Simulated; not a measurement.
# Se, a composed functional: a self-consistent calculation at fixed positions

Program: an electronic-structure code (development build), plane waves with its own PAW datasets. The system is an isolated atom, molecule or cluster in a periodic box.

## Input

Lengths are in Å, energies in eV and positions fractional. Keys for the starting density, mixing and convergence are left out.

```yaml
crystal:
  lattice:
    - [9.646566, 0.0, 0.0]
    - [0.0, 9.044291, 0.0]
    - [0.0, 0.0, 9.076547]
  atoms:
    - { symbol: Se, position: [0.843935, 0.037046, 0.221452] }
kpoints:
  mp_grid: { grid: [1, 1, 1], shift: [0.0, 0.0, 0.0] }
magnetization:
  spin_polarized: false
scf:
  occupations: { method: fermi_dirac }
  lower_state_search: "off"
hamiltonian:
  pseudopotentials: { kind: paw }
  xc: { exchange: pbe, correlation: vwn5 }
basis:
  ecutwfc: 420
```

## Result

- Free energy: -5505.3006 eV per cell, -5505.3006 eV per atom (its zero depends on the PAW datasets)
- Energy extrapolated to zero smearing: -5505.1096 eV per cell
- Valence electrons: 16
- k-points at the start of the run: 1
- Spin: not polarised

Electrons near each atom are the smooth valence density's integral over a sphere (radii in Å: Se 1.40). The spheres may overlap, only waves up to 11 Å⁻¹ are summed, and the values aren't ionic charges.

| Atom | Electrons |
|---|---|
| Se 1 | 14.45 |

Long-wave Fourier components of the smooth valence density, as its integral over the cell times exp(-iG·r), in electrons:

| h k l | d, Å | Re | Im |
|---|---|---|---|
| 1 0 0 | 9.647 | 8.49 | 12.7 |
| 0 0 1 | 9.076 | 2.71 | -14.9 |
| 0 1 0 | 9.044 | 14.8 | -3.50 |
| 1 0 1 | 6.610 | 13.3 | -5.79 |
| 1 0 -1 | 6.610 | -10.4 | 10.1 |
| 1 1 0 | 6.598 | 10.6 | 9.86 |
| 1 -1 0 | 6.598 | 5.07 | 13.6 |
| 0 1 1 | 6.407 | -0.77 | -14.4 |
| 0 1 -1 | 6.407 | 5.78 | 13.2 |
| 1 1 1 | 5.337 | 11.1 | -8.30 |
| 1 1 -1 | 5.337 | -7.44 | 11.7 |
| 1 -1 1 | 5.337 | 13.6 | -2.45 |
| 1 -1 -1 | 5.337 | -11.9 | 7.07 |
| 2 0 0 | 4.823 | -5.11 | 12.4 |

This state isn't known to be the ground state.
